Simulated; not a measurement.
# PdS4Cd, PBEsol: a self-consistent calculation at fixed positions

Program: an electronic-structure code (development build), plane waves with its own PAW datasets. The cell is a crystal's, with a point defect. It was generated, and needn't be a real material.

## Input

Lengths are in Å, energies in eV and positions fractional. Keys for the starting density, mixing and convergence are left out.

```yaml
crystal:
  lattice:
    - [-0.123149, -0.150314, 4.112522]
    - [5.153997, -5.416921, 2.092272]
    - [5.438513, 5.578288, -2.418774]
  atoms:
    - { symbol: Pd, position: [0.986441, 0.006553, 0.001739] }
    - { symbol: S, position: [0.42682, 0.028939, 0.288603] }
    - { symbol: S, position: [0.562468, 0.280276, 0.982664] }
    - { symbol: S, position: [0.182104, 0.996586, 0.729395] }
    - { symbol: S, position: [0.874824, 0.694101, 0.017094] }
    - { symbol: Cd, position: [0.740148, 0.508368, 0.497506] }
kpoints:
  mp_grid: { grid: [5, 3, 3], shift: [0.0, 0.0, 0.0] }
magnetization:
  spin_polarized: false
scf:
  occupations: { method: fermi_dirac }
  lower_state_search: "off"
hamiltonian:
  pseudopotentials: { kind: paw }
  xc: pbesol
basis:
  ecutwfc: 420
```

## Result

- Free energy: -18622.1133 eV per cell, -3103.6855 eV per atom (its zero depends on the PAW datasets)
- Energy extrapolated to zero smearing: -18621.9005 eV per cell
- Valence electrons: 62
- k-points at the start of the run: 23
- Spin: not polarised

Electrons near each atom are the smooth valence density's integral over a sphere (radii in Å: Pd 1.40, S 1.32, Cd 1.40). The spheres may overlap, only waves up to 11 Å⁻¹ are summed, and the values aren't ionic charges.

| Atom | Electrons |
|---|---|
| Pd 1 | 17.00 |
| S 2 | 4.86 |
| S 3 | 4.89 |
| S 4 | 4.81 |
| S 5 | 4.80 |
| Cd 6 | 18.45 |

Long-wave Fourier components of the smooth valence density, as its integral over the cell times exp(-iG·r), in electrons:

| h k l | d, Å | Re | Im |
|---|---|---|---|
| 0 0 1 | 7.666 | 6.67 | -0.38 |
| 0 1 0 | 7.463 | 5.73 | -0.75 |
| 0 1 -1 | 5.410 | 28.4 | -1.83 |
| 0 1 1 | 5.287 | 28.4 | -1.20 |
| 1 1 -1 | 3.928 | 10.9 | 15.9 |
| 1 0 -1 | 3.900 | 12.3 | -13.4 |
| 0 0 2 | 3.833 | 29.0 | 0.96 |
| 1 1 0 | 3.748 | 10.4 | -14.4 |
| 1 0 0 | 3.745 | 9.90 | 15.4 |
| 0 2 0 | 3.732 | 29.0 | -4.75 |
| 0 1 -2 | 3.442 | -10.7 | 0.56 |
| 0 2 -1 | 3.386 | -6.55 | 0.02 |
| 0 1 2 | 3.378 | -7.60 | 0.48 |
| 0 2 1 | 3.325 | -9.41 | -0.31 |

This state isn't known to be the ground state.
